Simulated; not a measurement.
# H6Sn2, PBE: a self-consistent calculation at fixed positions

Program: an electronic-structure code (development build), plane waves with its own PAW datasets. The cell is a known structure type with other elements put in, then strained and with its atoms displaced. It was generated, and needn't be a real material.

## Input

Lengths are in Å, energies in eV and positions fractional. Keys for the starting density, mixing and convergence are left out.

```yaml
crystal:
  lattice:
    - [4.211676, 0.05911, -0.09921]
    - [0.05911, 4.376201, -0.001356]
    - [-0.09921, -0.001356, 4.375713]
  atoms:
    - { symbol: H, position: [0.30365, 0.030986, 0.523802] }
    - { symbol: H, position: [0.505694, 0.727932, 0.024406] }
    - { symbol: H, position: [0.749116, 0.002377, 0.527326] }
    - { symbol: H, position: [0.530629, 0.227012, 0.017605] }
    - { symbol: H, position: [0.028499, 0.494446, 0.751652] }
    - { symbol: H, position: [0.999706, 0.514428, 0.270792] }
    - { symbol: Sn, position: [0.006454, 0.992282, 0.948337] }
    - { symbol: Sn, position: [0.520149, 0.488045, 0.526525] }
kpoints:
  mp_grid: { grid: [4, 4, 4], shift: [0.5, 0.0, 0.0] }
magnetization:
  spin_polarized: false
scf:
  occupations: { method: fermi_dirac }
  lower_state_search: "off"
hamiltonian:
  pseudopotentials: { kind: paw }
  xc: pbe
basis:
  ecutwfc: 420
```

## Result

- Free energy: -12138.0397 eV per cell, -1517.2550 eV per atom (its zero depends on the PAW datasets)
- Energy extrapolated to zero smearing: -12138.0094 eV per cell
- Valence electrons: 34
- k-points at the start of the run: 32
- Spin: not polarised

Electrons near each atom are the smooth valence density's integral over a sphere (radii in Å: H 0.66, Sn 1.40). The spheres may overlap, only waves up to 11 Å⁻¹ are summed, and the values aren't ionic charges.

| Atom | Electrons |
|---|---|
| H 1 | 0.57 |
| H 2 | 0.55 |
| H 3 | 0.58 |
| H 4 | 0.56 |
| H 5 | 0.58 |
| H 6 | 0.54 |
| Sn 7 | 12.00 |
| Sn 8 | 12.00 |

Long-wave Fourier components of the smooth valence density, as its integral over the cell times exp(-iG·r), in electrons:

| h k l | d, Å | Re | Im |
|---|---|---|---|
| 0 1 0 | 4.375 | -0.01 | -0.40 |
| 0 0 1 | 4.372 | -0.47 | 5.09 |
| 1 0 0 | 4.207 | -0.19 | 0.96 |
| 1 0 -1 | 3.104 | 14.7 | -2.63 |
| 0 1 1 | 3.093 | 14.8 | 2.62 |
| 0 1 -1 | 3.092 | 14.6 | -0.37 |
| 1 1 0 | 3.075 | 14.9 | -0.10 |
| 1 -1 0 | 2.992 | 14.4 | -2.21 |
| 1 0 1 | 2.964 | 14.2 | 0.17 |
| 1 1 -1 | 2.556 | 0.24 | -2.97 |
| 1 -1 -1 | 2.508 | -0.37 | -2.48 |
| 1 1 1 | 2.477 | 0.13 | 3.52 |
| 1 -1 1 | 2.432 | 0.12 | 3.93 |
| 0 2 0 | 2.188 | 12.7 | 0.90 |

This state isn't known to be the ground state.
